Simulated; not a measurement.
# Os4Na2, r2SCAN: a self-consistent calculation at fixed positions

Program: an electronic-structure code (development build), plane waves with its own PAW datasets. The cell is a known structure type with other elements put in, at an estimated volume. It was generated, and needn't be a real material.

## Input

Lengths are in Å, energies in eV and positions fractional. Keys for the starting density, mixing and convergence are left out.

```yaml
crystal:
  lattice:
    - [0.0, 4.1249014, 0.0]
    - [4.1249014, 0.0, 0.0]
    - [2.0624507, 2.0624507, -6.42715083]
  atoms:
    - { symbol: Os, position: [0.414, 0.414, 0.172] }
    - { symbol: Os, position: [0.164, 0.664, 0.672] }
    - { symbol: Os, position: [0.336, 0.836, 0.328] }
    - { symbol: Os, position: [0.586, 0.586, 0.828] }
    - { symbol: Na, position: [0.0, 0.0, 0.0] }
    - { symbol: Na, position: [0.75, 0.25, 0.5] }
kpoints:
  mp_grid: { grid: [5, 5, 3], shift: [0.0, 0.0, 0.0] }
magnetization:
  spin_polarized: false
scf:
  occupations: { method: fermi_dirac }
  lower_state_search: "off"
hamiltonian:
  pseudopotentials: { kind: paw }
  xc: r2scan
basis:
  ecutwfc: 500
```

## Result

- Free energy: -48559.8062 eV per cell, -8093.3010 eV per atom (its zero depends on the PAW datasets)
- Energy extrapolated to zero smearing: -48559.7387 eV per cell
- Valence electrons: 82
- k-points at the start of the run: 24
- Spin: not polarised

Electrons near each atom are the smooth valence density's integral over a sphere (radii in Å: Os 1.40, Na 1.40). The spheres may overlap, only waves up to 11 Å⁻¹ are summed, and the values aren't ionic charges.

| Atom | Electrons |
|---|---|
| Os 1 | 15.53 |
| Os 2 | 15.53 |
| Os 3 | 15.53 |
| Os 4 | 15.53 |
| Na 5 | 8.51 |
| Na 6 | 8.51 |

Long-wave Fourier components of the smooth valence density, as its integral over the cell times exp(-iG·r), in electrons:

| h k l | d, Å | Re | Im |
|---|---|---|---|
| 0 1 0 | 3.928 | -12.0 | 12.0 |
| 0 1 1 | 3.928 | -12.0 | -12.0 |
| 1 0 0 | 3.928 | -12.0 | -12.0 |
| 1 0 1 | 3.928 | -12.0 | 12.0 |
| 0 0 2 | 3.214 | -7.92 | 0.00 |
| 0 1 2 | 2.972 | 7.40 | -7.40 |
| 0 1 -1 | 2.972 | 7.40 | 7.40 |
| 1 0 2 | 2.972 | 7.40 | 7.40 |
| 1 0 -1 | 2.972 | 7.40 | -7.40 |
| 1 1 0 | 2.656 | 27.6 | 0.00 |
| 1 1 2 | 2.656 | 27.6 | 0.00 |
| 1 -1 1 | 2.656 | 27.6 | 0.00 |
| 1 -1 -1 | 2.656 | 27.6 | 0.00 |
| 0 1 3 | 2.182 | 16.5 | 16.5 |

This state isn't known to be the ground state.
